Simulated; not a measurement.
# Er2P2O8, a composed functional: a self-consistent calculation at fixed positions

Program: an electronic-structure code (development build), plane waves with its own PAW datasets. The cell is a slab in vacuum. It was generated, and needn't be a real material.

## Input

Lengths are in Å, energies in eV and positions fractional. Keys for the starting density, mixing and convergence are left out.

```yaml
crystal:
  lattice:
    - [5.743978, 0.0, 0.0]
    - [-2.39972, 5.018207, 0.0]
    - [0.0, 0.0, 21.55241395]
  atoms:
    - { symbol: Er, position: [0.723913, 0.52002, 0.43663376] }
    - { symbol: Er, position: [0.737291, 0.008373, 0.55878321] }
    - { symbol: P, position: [0.209206, 0.474549, 0.55508819] }
    - { symbol: P, position: [0.229612, 0.020949, 0.43106831] }
    - { symbol: O, position: [0.955102, 0.449962, 0.51675883] }
    - { symbol: O, position: [0.012828, 0.936427, 0.48294006] }
    - { symbol: O, position: [0.177783, 0.263635, 0.60561262] }
    - { symbol: O, position: [0.167881, 0.742663, 0.39438738] }
    - { symbol: O, position: [0.46297, 0.092621, 0.48560348] }
    - { symbol: O, position: [0.310017, 0.778524, 0.60108343] }
    - { symbol: O, position: [0.353016, 0.278761, 0.39655759] }
    - { symbol: O, position: [0.461569, 0.527896, 0.51894168] }
kpoints:
  mp_grid: { grid: [4, 4, 1], shift: [0.5, 0.5, 0.0] }
magnetization:
  spin_polarized: false
scf:
  occupations: { method: fermi_dirac }
hamiltonian:
  pseudopotentials: { kind: paw }
  xc: { exchange: r2scan, correlation: pbesol }
efield:
  axis: 3
  dipole_correction: true
basis:
  ecutwfc: 500
```

## Result

- Free energy: -30306.6914 eV per cell, -2525.5576 eV per atom (its zero depends on the PAW datasets)
- Energy extrapolated to zero smearing: -30306.2871 eV per cell
- Valence electrons: 102
- k-points at the start of the run: 8
- Spin: not polarised

Electrons near each atom are the smooth valence density's integral over a sphere (radii in Å: Er 1.40, P 1.39, O 0.95). The spheres may overlap, only waves up to 11 Å⁻¹ are summed, and the values aren't ionic charges.

| Atom | Electrons |
|---|---|
| Er 1 | 19.88 |
| Er 2 | 19.72 |
| P 3 | 8.13 |
| P 4 | 8.65 |
| O 5 | 5.85 |
| O 6 | 5.88 |
| O 7 | 5.82 |
| O 8 | 5.76 |
| O 9 | 5.79 |
| O 10 | 5.59 |
| O 11 | 5.99 |
| O 12 | 5.91 |

Long-wave Fourier components of the smooth valence density, as its integral over the cell times exp(-iG·r), in electrons:

| h k l | d, Å | Re | Im |
|---|---|---|---|
| 0 0 1 | 21.552 | -92.0 | -0.85 |
| 0 0 2 | 10.776 | 65.8 | 1.13 |
| 0 0 3 | 7.184 | -32.5 | -0.57 |
| 0 0 4 | 5.388 | 2.75 | -0.70 |
| 1 0 0 | 5.182 | -3.44 | 8.57 |
| 1 0 1 | 5.038 | 3.66 | -9.42 |
| 1 0 -1 | 5.038 | 2.77 | -11.7 |
| 0 1 0 | 5.018 | -1.61 | -1.14 |
| 0 1 1 | 4.888 | 2.85 | 11.2 |
| 0 1 -1 | 4.888 | -0.22 | -8.89 |
| 1 -1 0 | 4.780 | 3.05 | -4.61 |
| 1 0 2 | 4.670 | -3.22 | 13.1 |
| 1 0 -2 | 4.670 | -1.85 | 16.9 |
| 1 -1 1 | 4.666 | -24.2 | 0.55 |

This state isn't known to be the ground state.
